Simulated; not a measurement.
# O2HgCs2, a composed functional: a self-consistent calculation at fixed positions

Program: an electronic-structure code (development build), plane waves with its own PAW datasets. The cell is strained, with displaced atoms. It was generated, and needn't be a real material.

## Input

Lengths are in Å, energies in eV and positions fractional. Keys for the starting density, mixing and convergence are left out.

```yaml
crystal:
  lattice:
    - [0.004852, 4.435775, 0.047545]
    - [4.431661, 0.004852, -0.008996]
    - [2.23326, 2.141016, -7.428421]
  atoms:
    - { symbol: O, position: [0.148547, 0.127211, 0.733141] }
    - { symbol: O, position: [0.861128, 0.87474, 0.263145] }
    - { symbol: Hg, position: [0.978472, 0.003552, 0.003144] }
    - { symbol: Cs, position: [0.353511, 0.348172, 0.328371] }
    - { symbol: Cs, position: [0.635923, 0.665792, 0.679327] }
kpoints:
  mp_grid: { grid: [3, 3, 1], shift: [0, 0, 0] }
magnetization:
  spin_polarized: false
scf:
  occupations: { method: fermi_dirac, width: 0.0901 }
hamiltonian:
  pseudopotentials: { kind: paw }
  xc:
    exchange: pbe
    correlation: pbe
    exx: [{ coeff: 0.231, omega: 0.695 }, { coeff: 0.082 }]
basis:
  ecutwfc: 420
```

## Result

The hybrid ran on the mesh above. Its free energy and density were then corrected to a 4×4×3 mesh, by adding the change that a PBE run showed between the two meshes.

- Free energy: -26299.1155 eV per cell, -5259.8231 eV per atom (its zero depends on the PAW datasets)
- Valence electrons: 50
- k-points at the start of the run: 5
- Spin: not polarised

Electrons near each atom are the smooth valence density's integral over a sphere (radii in Å: O 0.95, Hg 1.40, Cs 1.40). The spheres may overlap, only waves up to 11 Å⁻¹ are summed, and the values aren't ionic charges.

| Atom | Electrons |
|---|---|
| O 1 | 5.57 |
| O 2 | 5.61 |
| Hg 3 | 18.87 |
| Cs 4 | 6.70 |
| Cs 5 | 6.70 |

Long-wave Fourier components of the smooth valence density, as the integral over the cell of the density times exp(-iG·r), in electrons:

| h k l | d, Å | Re | Im |
|---|---|---|---|
| 0 0 1 | 7.446 | 10.5 | -0.19 |
| 1 0 0 | 4.276 | 15.8 | 1.68 |
| 0 1 1 | 4.252 | 17.4 | -0.27 |
| 0 1 0 | 4.243 | 17.7 | -0.17 |
| 1 0 1 | 4.226 | 19.1 | 1.62 |
| 0 0 2 | 3.723 | -1.03 | -0.56 |
| 1 0 -1 | 3.343 | 12.3 | 2.84 |
| 0 1 2 | 3.313 | 12.6 | -1.61 |
| 0 1 -1 | 3.299 | 13.0 | -0.05 |
| 1 0 2 | 3.273 | 13.0 | 1.23 |
| 1 1 1 | 3.138 | 28.7 | 0.75 |
| 1 -1 0 | 3.131 | 28.5 | 2.30 |
| 1 -1 -1 | 2.905 | 8.11 | 2.00 |
| 1 1 0 | 2.905 | 9.14 | 1.43 |

This state isn't known to be the ground state.
